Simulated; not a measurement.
# Se4HgIn2, a composed functional: a self-consistent calculation at fixed positions

Program: an electronic-structure code (development build), plane waves with its own PAW datasets. The cell is strained, with displaced atoms. It was generated, and needn't be a real material.

## Input

Lengths are in Å, energies in eV and positions fractional. Keys for the starting density, mixing and convergence are left out.

```yaml
crystal:
  lattice:
    - [-0.032656, 5.736412, -0.028392]
    - [5.803933, -0.032656, 0.013772]
    - [2.871541, 2.880939, -5.919431]
  atoms:
    - { symbol: Se, position: [0.362646, 0.395733, 0.717989] }
    - { symbol: Se, position: [0.597918, 0.047548, 0.273084] }
    - { symbol: Se, position: [0.839681, 0.850956, 0.771495] }
    - { symbol: Se, position: [0.11982, 0.567691, 0.290894] }
    - { symbol: Hg, position: [0.009938, 0.015785, 0.008118] }
    - { symbol: In, position: [0.745536, 0.22174, 0.543906] }
    - { symbol: In, position: [0.524381, 0.497421, 0.985557] }
kpoints:
  mp_grid: { grid: [2, 2, 2], shift: [0, 0, 0] }
magnetization:
  spin_polarized: false
scf:
  occupations: { method: fermi_dirac }
hamiltonian:
  pseudopotentials: { kind: paw }
  xc: { exchange: pbe, correlation: pbe, exx: { coeff: 0.271 } }
basis:
  ecutwfc: 420
```

## Result

The hybrid ran on the mesh above. Its free energy and density were then corrected to a 4×4×3 mesh, by adding the change that a PBE run showed between the two meshes.

- Free energy: -46900.8922 eV per cell, -6700.1275 eV per atom (its zero depends on the PAW datasets)
- Valence electrons: 110
- k-points at the start of the run: 8
- Spin: not polarised

Electrons near each atom are the smooth valence density's integral over a sphere (radii in Å: Se 1.40, Hg 1.40, In 1.40). The spheres may overlap, only waves up to 11 Å⁻¹ are summed, and the values aren't ionic charges.

| Atom | Electrons |
|---|---|
| Se 1 | 15.11 |
| Se 2 | 15.03 |
| Se 3 | 15.39 |
| Se 4 | 15.10 |
| Hg 5 | 18.69 |
| In 6 | 11.64 |
| In 7 | 11.58 |

Long-wave Fourier components of the smooth valence density, as the integral over the cell of the density times exp(-iG·r), in electrons:

| h k l | d, Å | Re | Im |
|---|---|---|---|
| 0 0 1 | 5.912 | 11.1 | 3.13 |
| 0 1 0 | 5.220 | 5.99 | -7.67 |
| 0 1 1 | 5.200 | 10.5 | 5.50 |
| 1 0 1 | 5.181 | 3.02 | -6.44 |
| 1 0 0 | 5.141 | 3.36 | 10.6 |
| 1 -1 0 | 4.103 | 16.1 | 12.1 |
| 1 1 1 | 4.057 | 13.5 | 0.06 |
| 1 -1 1 | 3.387 | 37.3 | 38.7 |
| 1 -1 -1 | 3.354 | 29.2 | -46.2 |
| 1 1 2 | 3.351 | 37.0 | -50.9 |
| 1 1 0 | 3.339 | 14.3 | 40.9 |
| 0 1 -1 | 3.268 | 6.79 | 11.8 |
| 1 0 2 | 3.263 | 7.78 | 9.58 |
| 0 1 2 | 3.253 | -3.90 | -11.6 |

This state isn't known to be the ground state.
